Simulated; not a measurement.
# BiAgRb2Br6, a composed functional: a self-consistent calculation at fixed positions

Program: an electronic-structure code (development build), plane waves with its own PAW datasets. The cell is a known structure type with other elements put in, at an estimated volume. It was generated, and needn't be a real material.

## Input

Lengths are in Å, energies in eV and positions fractional. Keys for the starting density, mixing and convergence are left out.

```yaml
crystal:
  lattice:
    - [0.0, 5.652946, 5.652946]
    - [5.652946, 0.0, 5.652946]
    - [5.652946, 5.652946, 0.0]
  atoms:
    - { symbol: Bi, position: [0.0, 0.0, 0.0] }
    - { symbol: Ag, position: [0.5, 0.5, 0.5] }
    - { symbol: Rb, position: [0.75, 0.75, 0.75] }
    - { symbol: Rb, position: [0.25, 0.25, 0.25] }
    - { symbol: Br, position: [0.7522, 0.7522, 0.2478] }
    - { symbol: Br, position: [0.2478, 0.2478, 0.7522] }
    - { symbol: Br, position: [0.2478, 0.7522, 0.7522] }
    - { symbol: Br, position: [0.7522, 0.2478, 0.2478] }
    - { symbol: Br, position: [0.7522, 0.2478, 0.7522] }
    - { symbol: Br, position: [0.2478, 0.7522, 0.2478] }
kpoints:
  mp_grid: { grid: [2, 2, 2], shift: [0, 0, 0] }
magnetization:
  spin_polarized: false
scf:
  occupations: { method: fermi_dirac }
hamiltonian:
  pseudopotentials: { kind: paw }
  xc:
    exchange: pbe
    correlation: pbe
    exx: { coeff: 0.279, omega: 0.117 }
basis:
  ecutwfc: 420
```

## Result

The hybrid ran on the mesh above. Its free energy and density were then corrected to a 3×3×3 mesh, by adding the change that a PBE run showed between the two meshes.

- Free energy: -43258.4432 eV per cell, -4325.8443 eV per atom (its zero depends on the PAW datasets)
- Valence electrons: 94
- k-points at the start of the run: 3
- Spin: not polarised

Electrons near each atom are the smooth valence density's integral over a sphere (radii in Å: Bi 1.40, Ag 1.40, Rb 1.40, Br 1.40). The spheres may overlap, only waves up to 11 Å⁻¹ are summed, and the values aren't ionic charges.

| Atom | Electrons |
|---|---|
| Bi 1 | 12.59 |
| Ag 2 | 17.87 |
| Rb 3 | 7.42 |
| Rb 4 | 7.42 |
| Br 5 | 6.11 |
| Br 6 | 6.11 |
| Br 7 | 6.11 |
| Br 8 | 6.11 |
| Br 9 | 6.11 |
| Br 10 | 6.11 |

Long-wave Fourier components of the smooth valence density, as its integral over the cell times exp(-iG·r), in electrons:

| h k l | d, Å | Re | Im |
|---|---|---|---|
| 0 0 1 | 6.527 | -4.12 | 0.00 |
| 0 1 0 | 6.527 | -4.12 | 0.00 |
| 1 0 0 | 6.527 | -4.12 | 0.00 |
| 1 1 1 | 6.527 | -4.12 | 0.00 |
| 0 1 1 | 5.653 | 26.0 | 0.00 |
| 1 0 1 | 5.653 | 26.0 | 0.00 |
| 1 1 0 | 5.653 | 26.0 | 0.00 |
| 0 1 -1 | 3.997 | 27.1 | 0.00 |
| 1 0 -1 | 3.997 | 27.1 | 0.00 |
| 1 1 2 | 3.997 | 27.1 | 0.00 |
| 1 -1 0 | 3.997 | 27.1 | 0.00 |
| 1 2 1 | 3.997 | 27.1 | 0.00 |
| 2 1 1 | 3.997 | 27.1 | 0.00 |
| 0 1 2 | 3.409 | -5.05 | 0.00 |

This state isn't known to be the ground state.
